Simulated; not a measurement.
# Ni8Si2Y2, a composed functional: a self-consistent calculation at fixed positions

Program: an electronic-structure code (development build), plane waves with its own PAW datasets. The cell is a known structure type with other elements put in, then strained and with its atoms displaced. It was generated, and needn't be a real material.

## Input

Lengths are in Å, energies in eV and positions fractional. Keys for the starting density, mixing and convergence are left out.

```yaml
crystal:
  lattice:
    - [2.299728, 4.010172, 0.017053]
    - [-2.313619, 4.018191, -0.02366]
    - [0.062839, -0.005887, 6.969583]
  atoms:
    - { symbol: Ni, position: [0.348832, 0.329755, 0.000555] }
    - { symbol: Ni, position: [0.654059, 0.678697, 0.9988] }
    - { symbol: Si, position: [0.320391, 0.355065, 0.487994] }
    - { symbol: Si, position: [0.673208, 0.659398, 0.51702] }
    - { symbol: "Y", position: [0.97434, 0.00312, 0.012421] }
    - { symbol: Ni, position: [0.531357, 0.485119, 0.280798] }
    - { symbol: Ni, position: [0.513605, 0.001491, 0.294177] }
    - { symbol: Ni, position: [0.985839, 0.511659, 0.289241] }
    - { symbol: Ni, position: [0.994972, 0.490785, 0.704932] }
    - { symbol: Ni, position: [0.492093, 0.99808, 0.69402] }
    - { symbol: Ni, position: [0.508868, 0.495093, 0.719507] }
    - { symbol: "Y", position: [0.9985, 0.000479, 0.490957] }
kpoints:
  mp_grid: { grid: [5, 5, 3], shift: [0.0, 0.5, 0.0] }
magnetization:
  spin_polarized: false
scf:
  occupations: { method: gaussian, width: 0.0216 }
  lower_state_search: "off"
hamiltonian:
  pseudopotentials: { kind: paw }
  xc: { exchange: b88, correlation: pbe }
basis:
  ecutwfc: 420
```

## Result

- Free energy: -55780.1964 eV per cell, -4648.3497 eV per atom (its zero depends on the PAW datasets)
- Energy extrapolated to zero smearing: -55780.1957 eV per cell
- Valence electrons: 174
- k-points at the start of the run: 38
- Spin: not polarised

Electrons near each atom are the smooth valence density's integral over a sphere (radii in Å: Ni 1.38, Si 1.40, Y 1.40). The spheres may overlap, only waves up to 11 Å⁻¹ are summed, and the values aren't ionic charges.

| Atom | Electrons |
|---|---|
| Ni 1 | 18.10 |
| Ni 2 | 18.14 |
| Si 3 | 6.60 |
| Si 4 | 7.46 |
| Y 5 | 9.25 |
| Ni 6 | 19.00 |
| Ni 7 | 18.97 |
| Ni 8 | 19.06 |
| Ni 9 | 19.06 |
| Ni 10 | 19.05 |
| Ni 11 | 18.92 |
| Y 12 | 9.67 |

Long-wave Fourier components of the smooth valence density, as its integral over the cell times exp(-iG·r), in electrons:

| h k l | d, Å | Re | Im |
|---|---|---|---|
| 0 0 1 | 6.969 | 1.64 | -1.63 |
| 1 1 0 | 4.014 | -32.6 | -1.47 |
| 0 1 0 | 4.006 | -32.6 | -1.31 |
| 1 0 0 | 3.994 | -35.6 | 7.58 |
| 0 1 -1 | 3.498 | -7.52 | 1.62 |
| 1 0 1 | 3.487 | -4.16 | -1.08 |
| 0 0 2 | 3.484 | -30.7 | -2.90 |
| 1 1 -1 | 3.481 | -3.63 | 2.33 |
| 1 1 1 | 3.476 | 1.54 | 1.67 |
| 0 1 1 | 3.449 | -7.08 | -0.68 |
| 1 0 -1 | 3.443 | -12.8 | 0.80 |
| 0 1 -2 | 2.650 | 21.8 | 2.43 |
| 1 0 2 | 2.645 | 13.7 | -3.32 |
| 1 1 -2 | 2.634 | 16.4 | 1.17 |

This state isn't known to be the ground state.
